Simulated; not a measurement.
# Cm2As2, PBE: a self-consistent calculation at fixed positions

Program: an electronic-structure code (development build), plane waves with its own PAW datasets. The cell is disordered. It was generated, and needn't be a real material.

## Input

Lengths are in Å, energies in eV and positions fractional. Keys for the starting density, mixing and convergence are left out.

```yaml
crystal:
  lattice:
    - [4.150528, 0.936582, 1.341435]
    - [-0.314879, 5.284137, 0.160307]
    - [-0.137504, -0.574429, 5.036428]
  atoms:
    - { symbol: Cm, position: [0.987353, 0.774247, 0.020571] }
    - { symbol: Cm, position: [0.424206, 0.646142, 0.442629] }
    - { symbol: As, position: [0.113963, 0.212198, 0.664874] }
    - { symbol: As, position: [0.46804, 0.205615, 0.022885] }
kpoints:
  mp_grid: { grid: [4, 4, 4], shift: [0.0, 0.0, 0.0] }
magnetization:
  spin_polarized: false
scf:
  occupations: { method: fermi_dirac }
  lower_state_search: "off"
hamiltonian:
  pseudopotentials: { kind: paw }
  xc: pbe
basis:
  ecutwfc: 420
```

## Result

- Free energy: -42093.6183 eV per cell, -10523.4046 eV per atom (its zero depends on the PAW datasets)
- Energy extrapolated to zero smearing: -42093.1249 eV per cell
- Valence electrons: 66
- k-points at the start of the run: 36
- Spin: not polarised

Electrons near each atom are the smooth valence density's integral over a sphere (radii in Å: Cm 1.40, As 1.40). The spheres may overlap, only waves up to 11 Å⁻¹ are summed, and the values aren't ionic charges.

| Atom | Electrons |
|---|---|
| Cm 1 | 15.56 |
| Cm 2 | 15.58 |
| As 3 | 13.89 |
| As 4 | 13.88 |

Long-wave Fourier components of the smooth valence density, as its integral over the cell times exp(-iG·r), in electrons:

| h k l | d, Å | Re | Im |
|---|---|---|---|
| 0 1 0 | 5.182 | 0.14 | 0.34 |
| 0 0 1 | 4.870 | 6.84 | 2.46 |
| 1 0 0 | 4.241 | -1.33 | -15.2 |
| 0 1 -1 | 3.800 | -2.59 | -6.63 |
| 1 0 1 | 3.730 | 10.1 | 18.8 |
| 1 1 0 | 3.639 | 0.82 | 6.59 |
| 0 1 1 | 3.342 | 21.1 | 1.52 |
| 1 1 1 | 3.132 | -1.10 | 21.1 |
| 1 -1 0 | 3.013 | 11.2 | -4.03 |
| 1 -1 1 | 2.933 | -8.46 | -24.2 |
| 1 0 -1 | 2.844 | -0.47 | -3.41 |
| 1 1 -1 | 2.737 | -16.9 | 30.5 |
| 0 2 0 | 2.591 | -25.5 | -14.3 |
| 0 0 2 | 2.435 | 17.0 | -6.99 |

This state isn't known to be the ground state.
